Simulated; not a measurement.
# La2NiO4, r2SCAN +U: a self-consistent calculation at fixed positions

Program: an electronic-structure code (development build), plane waves with its own PAW datasets. The cell matches entry 1533571 of the Crystallography Open Database, at 1.024 times its volume per atom.

## Input

Lengths are in Å, energies in eV and positions fractional. Keys for the starting density, mixing and convergence are left out.

```yaml
crystal:
  lattice:
    - [-1.95749888, 1.95749888, 6.4268433]
    - [1.95749888, -1.95749888, 6.4268433]
    - [1.95749888, 1.95749888, -6.4268433]
  atoms:
    - { symbol: La, position: [0.3618, 0.3618, 0.0] }
    - { symbol: La, position: [0.6382, 0.6382, 0.0] }
    - { symbol: Ni, position: [0.0, 0.0, 0.0] }
    - { symbol: O, position: [0.5, 0.0, 0.5] }
    - { symbol: O, position: [0.0, 0.5, 0.5] }
    - { symbol: O, position: [0.175, 0.175, 0.0] }
    - { symbol: O, position: [0.825, 0.825, 0.0] }
kpoints:
  mp_grid: { grid: [5, 5, 6], shift: [0.5, 0.5, 0.5] }
magnetization:
  spin_polarized: true
scf:
  occupations: { method: fermi_dirac }
hamiltonian:
  pseudopotentials: { kind: paw }
  xc: r2scan
  hubbard:
    projectors: all-electron-ortho-atomic
    sites: [{ species: Ni, l: d, u: 3.73, j: 0.47 }]
basis:
  ecutwfc: 500
```

## Result

- Free energy: -20658.5971 eV per cell, -2951.2282 eV per atom (its zero depends on the PAW datasets)
- Energy extrapolated to zero smearing: -20658.5956 eV per cell
- Valence electrons: 64
- k-points at the start of the run: 45
- Spin: collinear
- Total spin moment of the cell: about 2.0 μB

Electrons near each atom are the smooth valence density's integral over a sphere (radii in Å: La 1.40, Ni 1.38, O 0.95). The spheres may overlap, only waves up to 11 Å⁻¹ are summed, and the values aren't ionic charges. The spin moments are the program's own, from other spheres that don't overlap.

| Atom | Electrons | Spin moment, μB |
|---|---|---|
| La 1 | 8.12 | 0.00 |
| La 2 | 8.12 | 0.00 |
| Ni 3 | 18.00 | 1.69 |
| O 4 | 5.78 | 0.07 |
| O 5 | 5.78 | 0.07 |
| O 6 | 5.63 | 0.04 |
| O 7 | 5.63 | 0.04 |

Eigenvalues of the Hubbard occupation matrices (spin up; spin down):

- Ni 3 3d: 0.99 0.99 0.99 0.99 0.99; 0.11 0.16 0.99 0.99 0.99

Long-wave Fourier components of the smooth valence density, as its integral over the cell times exp(-iG·r), in electrons:

| h k l | d, Å | Re | Im |
|---|---|---|---|
| 1 1 -1 | 6.427 | 18.7 | 0.00 |
| 0 1 0 | 3.745 | 12.2 | 0.00 |
| 1 0 -1 | 3.745 | 12.2 | 0.00 |
| 0 1 -1 | 3.745 | 12.2 | 0.00 |
| 1 0 0 | 3.745 | 12.2 | 0.00 |
| 2 2 -2 | 3.213 | 12.1 | 0.00 |
| 1 2 -1 | 2.890 | 10.9 | 0.00 |
| 1 2 -2 | 2.890 | 10.9 | 0.00 |
| 2 1 -2 | 2.890 | 10.9 | 0.00 |
| 2 1 -1 | 2.890 | 10.9 | 0.00 |
| 1 -1 0 | 2.768 | 19.9 | 0.00 |
| 0 0 1 | 2.768 | 19.9 | 0.00 |
| 0 2 -1 | 2.542 | -1.47 | 0.00 |
| 1 1 0 | 2.542 | -1.47 | 0.00 |

This state isn't known to be the ground state.
